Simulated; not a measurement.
# MgAlF5, BLYP: a self-consistent calculation at fixed positions

Program: an electronic-structure code (development build), plane waves with its own PAW datasets. The cell is a known structure type with other elements put in, at an estimated volume, with no exact symmetry. It was generated, and needn't be a real material.

## Input

Lengths are in Å, energies in eV and positions fractional. Keys for the starting density, mixing and convergence are left out.

```yaml
crystal:
  lattice:
    - [-0.00433686, -0.03671975, 3.64599801]
    - [3.77462972, -3.18537094, 1.85028012]
    - [3.74572748, 3.14591618, -1.85917601]
  atoms:
    - { symbol: Mg, position: [0.976267, 0.9963, 0.008597] }
    - { symbol: Al, position: [0.999225, 0.492695, 0.493125] }
    - { symbol: F, position: [0.007026, 0.73865, 0.742127] }
    - { symbol: F, position: [0.969122, 0.264501, 0.256031] }
    - { symbol: F, position: [0.486788, 0.503598, 0.488511] }
    - { symbol: F, position: [0.714343, 0.787182, 0.205413] }
    - { symbol: F, position: [0.29158, 0.211657, 0.784366] }
kpoints:
  mp_grid: { grid: [6, 4, 4], shift: [0.0, 0.0, 0.0] }
magnetization:
  spin_polarized: false
scf:
  occupations: { method: fermi_dirac }
  lower_state_search: "off"
hamiltonian:
  pseudopotentials: { kind: paw }
  xc: blyp
basis:
  ecutwfc: 420
```

## Result

- Free energy: -6532.9708 eV per cell, -933.2815 eV per atom (its zero depends on the PAW datasets)
- Energy extrapolated to zero smearing: -6532.9708 eV per cell
- Valence electrons: 48
- k-points at the start of the run: 52
- Spin: not polarised

Electrons near each atom are the smooth valence density's integral over a sphere (radii in Å: Mg 1.40, Al 1.40, F 0.96). The spheres may overlap, only waves up to 11 Å⁻¹ are summed, and the values aren't ionic charges.

| Atom | Electrons |
|---|---|
| Mg 1 | 9.19 |
| Al 2 | 4.52 |
| F 3 | 6.77 |
| F 4 | 6.80 |
| F 5 | 6.82 |
| F 6 | 6.77 |
| F 7 | 6.77 |

Long-wave Fourier components of the smooth valence density, as its integral over the cell times exp(-iG·r), in electrons:

| h k l | d, Å | Re | Im |
|---|---|---|---|
| 0 1 0 | 4.851 | 2.46 | 0.32 |
| 0 0 1 | 4.801 | 3.10 | -0.84 |
| 0 1 1 | 3.760 | 14.3 | 0.63 |
| 1 0 -1 | 3.284 | -1.08 | 2.03 |
| 1 1 0 | 3.277 | 1.26 | 1.80 |
| 1 1 -1 | 3.182 | 10.4 | 2.50 |
| 0 1 -1 | 3.147 | 14.6 | 0.14 |
| 1 0 0 | 3.127 | 10.4 | 1.49 |
| 1 2 0 | 2.433 | -10.3 | 0.59 |
| 0 2 0 | 2.426 | -6.74 | 0.24 |
| 1 0 -2 | 2.425 | -10.3 | 1.53 |
| 1 -1 -1 | 2.413 | -9.88 | 0.36 |
| 0 0 2 | 2.401 | -6.72 | -0.64 |
| 1 1 1 | 2.396 | -10.2 | -0.57 |

This state isn't known to be the ground state.
